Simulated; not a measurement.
# S2GdK, r2SCAN +U with spin-orbit coupling: a self-consistent calculation at fixed positions

Program: an electronic-structure code (development build), plane waves with its own PAW datasets. The cell matches entry 2105801 of the Crystallography Open Database, at 1.035 times its volume per atom.

## Input

Lengths are in Å, energies in eV and positions fractional. Keys for the starting density, mixing and convergence are left out.

```yaml
crystal:
  lattice:
    - [2.058979, 3.566253, 0.0]
    - [-2.058979, 3.566253, 0.0]
    - [0.0, -2.377502, 7.38363]
  atoms:
    - { symbol: S, position: [0.23501, 0.23501, 0.70503] }
    - { symbol: S, position: [0.76499, 0.76499, 0.29497] }
    - { symbol: Gd, position: [0.5, 0.5, 0.5] }
    - { symbol: K, position: [0.0, 0.0, 0.0] }
kpoints:
  mp_grid: { grid: [5, 5, 3], shift: [0.0, 0.0, 0.0] }
magnetization:
  noncollinear: true
  spin_orbit: true
scf:
  occupations: { method: cold, width: 0.0288 }
hamiltonian:
  pseudopotentials: { kind: paw_fr }
  xc: r2scan
  hubbard:
    projectors: all-electron-ortho-atomic
    sites: [{ species: Gd, l: f, u_eff: 7.7 }]
basis:
  ecutwfc: 500
```

## Result

- Free energy: -12678.7679 eV per cell, -3169.6920 eV per atom (its zero depends on the PAW datasets)
- Energy extrapolated to zero smearing: -12678.7675 eV per cell
- Valence electrons: 39
- k-points at the start of the run: 38 (the crystal's symmetry wasn't imposed)
- Spin: spinor wavefunctions, with every site's spin moment under 0.01 μB

Electrons near each atom are the smooth valence density's integral over a sphere (radii in Å: S 1.32, Gd 1.40, K 1.40). The spheres may overlap, only waves up to 11 Å⁻¹ are summed, and the values aren't ionic charges.

| Atom | Electrons |
|---|---|
| S 1 | 5.35 |
| S 2 | 5.35 |
| Gd 3 | 15.77 |
| K 4 | 7.84 |

Eigenvalues of the Hubbard occupation matrices (spin and orbital together):

- Gd 3 4f: 0.00 0.00 0.00 0.00 0.00 0.00 0.73 0.73 1.00 1.00 1.00 1.00 1.00 1.00

Long-wave Fourier components of the smooth valence density, as its integral over the cell times exp(-iG·r), in electrons:

| h k l | d, Å | Re | Im |
|---|---|---|---|
| 0 0 1 | 7.384 | -11.1 | 0.00 |
| 0 0 2 | 3.692 | 12.0 | 0.00 |
| 1 0 0 | 3.521 | -5.43 | 0.00 |
| 0 1 0 | 3.521 | -5.43 | 0.00 |
| 1 1 -1 | 3.521 | -5.43 | 0.00 |
| 1 0 -1 | 3.395 | 10.8 | 0.00 |
| 0 1 -1 | 3.395 | 10.8 | 0.00 |
| 1 1 0 | 3.395 | 10.8 | 0.00 |
| 0 1 1 | 2.998 | 20.6 | 0.00 |
| 1 0 1 | 2.998 | 20.6 | 0.00 |
| 1 1 -2 | 2.998 | 20.6 | 0.00 |
| 0 1 -2 | 2.778 | -3.05 | 0.00 |
| 1 0 -2 | 2.778 | -3.05 | 0.00 |
| 1 1 1 | 2.778 | -3.05 | 0.00 |

A later search on this cell and these settings reached a state 2515 meV per atom lower, so the state above isn't the ground state.
